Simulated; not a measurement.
# BIn, PBE: a self-consistent calculation at fixed positions

Program: an electronic-structure code (development build), plane waves with its own PAW datasets. The cell is a known structure type with other elements put in, then strained and with its atoms displaced. It was generated, and needn't be a real material.

## Input

Lengths are in Å, energies in eV and positions fractional. Keys for the starting density, mixing and convergence are left out.

```yaml
crystal:
  lattice:
    - [0.007372, 2.423057, 2.435188]
    - [2.50818, -0.065222, 2.507782]
    - [2.498472, 2.485943, -0.055514]
  atoms:
    - { symbol: B, position: [0.985591, 0.001929, 0.005485] }
    - { symbol: In, position: [0.243946, 0.238508, 0.249991] }
kpoints:
  mp_grid: { grid: [6, 6, 6], shift: [0.5, 0.5, 0.0] }
magnetization:
  spin_polarized: false
scf:
  occupations: { method: fermi_dirac }
  lower_state_search: "off"
hamiltonian:
  pseudopotentials: { kind: paw }
  xc: pbe
basis:
  ecutwfc: 420
```

## Result

- Free energy: -5750.7489 eV per cell, -2875.3745 eV per atom (its zero depends on the PAW datasets)
- Energy extrapolated to zero smearing: -5750.7292 eV per cell
- Valence electrons: 16
- k-points at the start of the run: 108
- Spin: not polarised

Electrons near each atom are the smooth valence density's integral over a sphere (radii in Å: B 1.15, In 1.40). The spheres may overlap, only waves up to 11 Å⁻¹ are summed, and the values aren't ionic charges.

| Atom | Electrons |
|---|---|
| B 1 | 2.91 |
| In 2 | 11.98 |

Long-wave Fourier components of the smooth valence density, as its integral over the cell times exp(-iG·r), in electrons:

| h k l | d, Å | Re | Im |
|---|---|---|---|
| 0 1 0 | 2.938 | 1.91 | -7.39 |
| 0 0 1 | 2.923 | 1.36 | -7.40 |
| 1 1 1 | 2.837 | 0.49 | 7.15 |
| 1 0 0 | 2.826 | 1.53 | -6.99 |
| 0 1 1 | 2.500 | -5.32 | -0.52 |
| 1 1 0 | 2.497 | -5.29 | -0.62 |
| 1 0 1 | 2.485 | -5.30 | -0.18 |
| 0 1 -1 | 1.808 | 4.31 | 0.29 |
| 1 2 1 | 1.772 | 4.08 | 0.70 |
| 1 -1 0 | 1.763 | 4.10 | -0.09 |
| 1 1 2 | 1.762 | 4.07 | 0.42 |
| 1 0 -1 | 1.760 | 4.08 | 0.19 |
| 2 1 1 | 1.718 | 3.84 | 0.57 |
| 1 2 0 | 1.530 | -0.47 | 2.87 |

This state isn't known to be the ground state.
